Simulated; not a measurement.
# Si2RhNi2, PBE: a self-consistent calculation at fixed positions

Program: an electronic-structure code (development build), plane waves with its own PAW datasets. The cell is a known structure type with other elements put in, then strained and with its atoms displaced. It was generated, and needn't be a real material.

## Input

Lengths are in Å, energies in eV and positions fractional. Keys for the starting density, mixing and convergence are left out.

```yaml
crystal:
  lattice:
    - [-0.012736, 3.918917, 0.022997]
    - [3.816216, -0.012736, 0.032107]
    - [1.864158, 1.926172, -4.449254]
  atoms:
    - { symbol: Si, position: [0.378078, 0.398256, 0.248814] }
    - { symbol: Si, position: [0.656464, 0.625815, 0.721736] }
    - { symbol: Rh, position: [0.024962, 0.986865, 0.975506] }
    - { symbol: Ni, position: [0.756383, 0.285875, 0.480806] }
    - { symbol: Ni, position: [0.233046, 0.738083, 0.497174] }
kpoints:
  mp_grid: { grid: [5, 5, 4], shift: [0.5, 0.5, 0.5] }
magnetization:
  spin_polarized: false
scf:
  occupations: { method: cold, width: 0.0294 }
  lower_state_search: "off"
hamiltonian:
  pseudopotentials: { kind: paw }
  xc: pbe
basis:
  ecutwfc: 420
```

## Result

- Free energy: -19354.5345 eV per cell, -3870.9069 eV per atom (its zero depends on the PAW datasets)
- Energy extrapolated to zero smearing: -19354.5345 eV per cell
- Valence electrons: 61
- k-points at the start of the run: 50
- Spin: not polarised

Electrons near each atom are the smooth valence density's integral over a sphere (radii in Å: Si 1.40, Rh 1.40, Ni 1.38). The spheres may overlap, only waves up to 11 Å⁻¹ are summed, and the values aren't ionic charges.

| Atom | Electrons |
|---|---|
| Si 1 | 3.99 |
| Si 2 | 4.10 |
| Rh 3 | 15.94 |
| Ni 4 | 18.26 |
| Ni 5 | 18.28 |

Long-wave Fourier components of the smooth valence density, as its integral over the cell times exp(-iG·r), in electrons:

| h k l | d, Å | Re | Im |
|---|---|---|---|
| 0 0 1 | 4.476 | -18.2 | -0.10 |
| 1 0 0 | 3.606 | 12.2 | -1.61 |
| 1 0 1 | 3.574 | 9.23 | -0.06 |
| 0 1 0 | 3.532 | 5.26 | 1.52 |
| 0 1 1 | 3.489 | 12.8 | 2.77 |
| 1 -1 0 | 2.743 | -14.7 | -5.26 |
| 1 1 1 | 2.725 | -14.2 | -0.07 |
| 1 0 -1 | 2.388 | 5.81 | -2.67 |
| 0 1 -1 | 2.370 | 13.8 | -1.39 |
| 1 0 2 | 2.361 | 8.25 | 1.18 |
| 1 1 0 | 2.349 | 31.3 | -1.55 |
| 1 -1 1 | 2.343 | 31.3 | 3.46 |
| 1 -1 -1 | 2.335 | 30.9 | -2.19 |
| 0 1 2 | 2.332 | 7.09 | 3.15 |

This state isn't known to be the ground state.
